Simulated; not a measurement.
# W7Hf4, PBE: a self-consistent calculation at fixed positions

Program: an electronic-structure code (development build), plane waves with its own PAW datasets. The cell is a crystal's, with a point defect. It was generated, and needn't be a real material.

## Input

Lengths are in Å, energies in eV and positions fractional. Keys for the starting density, mixing and convergence are left out.

```yaml
crystal:
  lattice:
    - [-3.80109, 7.827499, 3.857904]
    - [3.802865, -0.012404, 3.884486]
    - [3.808445, 3.926419, -0.017984]
  atoms:
    - { symbol: W, position: [0.804642, 0.436694, 0.628403] }
    - { symbol: W, position: [0.062811, 0.681175, 0.636111] }
    - { symbol: W, position: [0.567599, 0.196074, 0.618453] }
    - { symbol: W, position: [0.314062, 0.942363, 0.119906] }
    - { symbol: W, position: [0.807932, 0.444462, 0.134122] }
    - { symbol: W, position: [0.302629, 0.430272, 0.650486] }
    - { symbol: W, position: [0.808521, 0.932142, 0.631161] }
    - { symbol: Hf, position: [0.995802, 0.978755, 0.998553] }
    - { symbol: Hf, position: [0.496883, 0.507514, 0.000551] }
    - { symbol: Hf, position: [0.120137, 0.366572, 0.258877] }
    - { symbol: Hf, position: [0.625269, 0.875255, 0.23732] }
kpoints:
  mp_grid: { grid: [2, 4, 4], shift: [0.5, 0.5, 0.0] }
magnetization:
  spin_polarized: false
scf:
  occupations: { method: fermi_dirac }
  lower_state_search: "off"
hamiltonian:
  pseudopotentials: { kind: paw }
  xc: pbe
basis:
  ecutwfc: 420
```

## Result

- Free energy: -135576.2653 eV per cell, -12325.1150 eV per atom (its zero depends on the PAW datasets)
- Energy extrapolated to zero smearing: -135576.0834 eV per cell
- Valence electrons: 202
- k-points at the start of the run: 16
- Spin: not polarised

Electrons near each atom are the smooth valence density's integral over a sphere (radii in Å: W 1.40, Hf 1.40). The spheres may overlap, only waves up to 11 Å⁻¹ are summed, and the values aren't ionic charges.

| Atom | Electrons |
|---|---|
| W 1 | 12.56 |
| W 2 | 12.44 |
| W 3 | 12.51 |
| W 4 | 12.33 |
| W 5 | 12.57 |
| W 6 | 12.34 |
| W 7 | 12.54 |
| Hf 8 | 23.81 |
| Hf 9 | 23.79 |
| Hf 10 | 23.80 |
| Hf 11 | 23.82 |

Long-wave Fourier components of the smooth valence density, as its integral over the cell times exp(-iG·r), in electrons:

| h k l | d, Å | Re | Im |
|---|---|---|---|
| 1 0 0 | 8.914 | 5.05 | 13.3 |
| 1 0 1 | 4.727 | -9.97 | -3.41 |
| 0 1 0 | 4.690 | -9.93 | -1.35 |
| 0 1 1 | 4.608 | 10.4 | 1.27 |
| 0 0 1 | 4.486 | 22.9 | -18.9 |
| 1 -1 0 | 4.477 | 21.8 | 19.0 |
| 1 1 1 | 4.458 | 1.99 | 10.7 |
| 2 0 0 | 4.457 | 19.1 | -21.5 |
| 2 0 1 | 3.923 | 1.31 | 9.68 |
| 1 1 0 | 3.887 | -1.33 | 10.2 |
| 1 -1 -1 | 3.805 | 2.22 | -8.91 |
| 2 1 1 | 3.565 | -3.86 | 11.1 |
| 2 -1 0 | 3.547 | 5.01 | -9.78 |
| 1 0 -1 | 3.540 | -0.20 | -7.79 |

This state isn't known to be the ground state.
